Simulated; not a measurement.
# PdLi2O2, r2SCAN: a self-consistent calculation at fixed positions

Program: an electronic-structure code (development build), plane waves with its own PAW datasets. The cell is a slab in vacuum. It was generated, and needn't be a real material.

## Input

Lengths are in Å, energies in eV and positions fractional. Keys for the starting density, mixing and convergence are left out.

```yaml
crystal:
  lattice:
    - [2.931456, 0.0, 0.0]
    - [-0.018108, 3.700604, 0.0]
    - [0.0, 0.0, 20.18376164]
  atoms:
    - { symbol: Pd, position: [0.436499, 0.403712, 0.57886938] }
    - { symbol: Li, position: [0.427197, 0.421333, 0.46355307] }
    - { symbol: Li, position: [0.952248, 0.919808, 0.48164382] }
    - { symbol: O, position: [0.962719, 0.421356, 0.51501697] }
    - { symbol: O, position: [0.432145, 0.943697, 0.42113062] }
kpoints:
  mp_grid: { grid: [6, 5, 1], shift: [0.0, 0.0, 0.0] }
magnetization:
  spin_polarized: false
scf:
  occupations: { method: methfessel_paxton, width: 0.058 }
  lower_state_search: "off"
hamiltonian:
  pseudopotentials: { kind: paw }
  xc: r2scan
efield:
  axis: 3
  dipole_correction: true
  amplitude: 0.084
basis:
  ecutwfc: 500
```

## Result

- Free energy: -8530.3044 eV per cell, -1706.0609 eV per atom (its zero depends on the PAW datasets)
- Energy extrapolated to zero smearing: -8530.3033 eV per cell
- Valence electrons: 36
- k-points at the start of the run: 16
- Spin: not polarised

Electrons near each atom are the smooth valence density's integral over a sphere (radii in Å: Pd 1.40, Li 1.40, O 0.95). The spheres may overlap, only waves up to 11 Å⁻¹ are summed, and the values aren't ionic charges.

| Atom | Electrons |
|---|---|
| Pd 1 | 17.45 |
| Li 2 | 4.44 |
| Li 3 | 3.93 |
| O 4 | 5.78 |
| O 5 | 5.44 |

Long-wave Fourier components of the smooth valence density, as its integral over the cell times exp(-iG·r), in electrons:

| h k l | d, Å | Re | Im |
|---|---|---|---|
| 0 0 1 | 20.184 | -32.6 | 5.09 |
| 0 0 2 | 10.092 | 23.6 | -8.61 |
| 0 0 3 | 6.728 | -11.7 | 9.61 |
| 0 0 4 | 5.046 | 0.36 | -8.03 |
| 0 0 5 | 4.037 | 7.73 | 4.65 |
| 0 1 0 | 3.701 | -10.5 | -8.10 |
| 0 1 1 | 3.640 | 14.1 | -0.21 |
| 0 1 -1 | 3.640 | 5.19 | 14.9 |
| 0 1 2 | 3.474 | -15.0 | 7.77 |
| 0 1 -2 | 3.474 | 0.37 | -18.2 |
| 0 0 6 | 3.364 | -11.2 | -0.63 |
| 0 1 3 | 3.243 | 13.0 | -12.6 |
| 0 1 -3 | 3.243 | -4.70 | 17.5 |
| 0 1 4 | 2.984 | -8.98 | 13.7 |

This state isn't known to be the ground state.
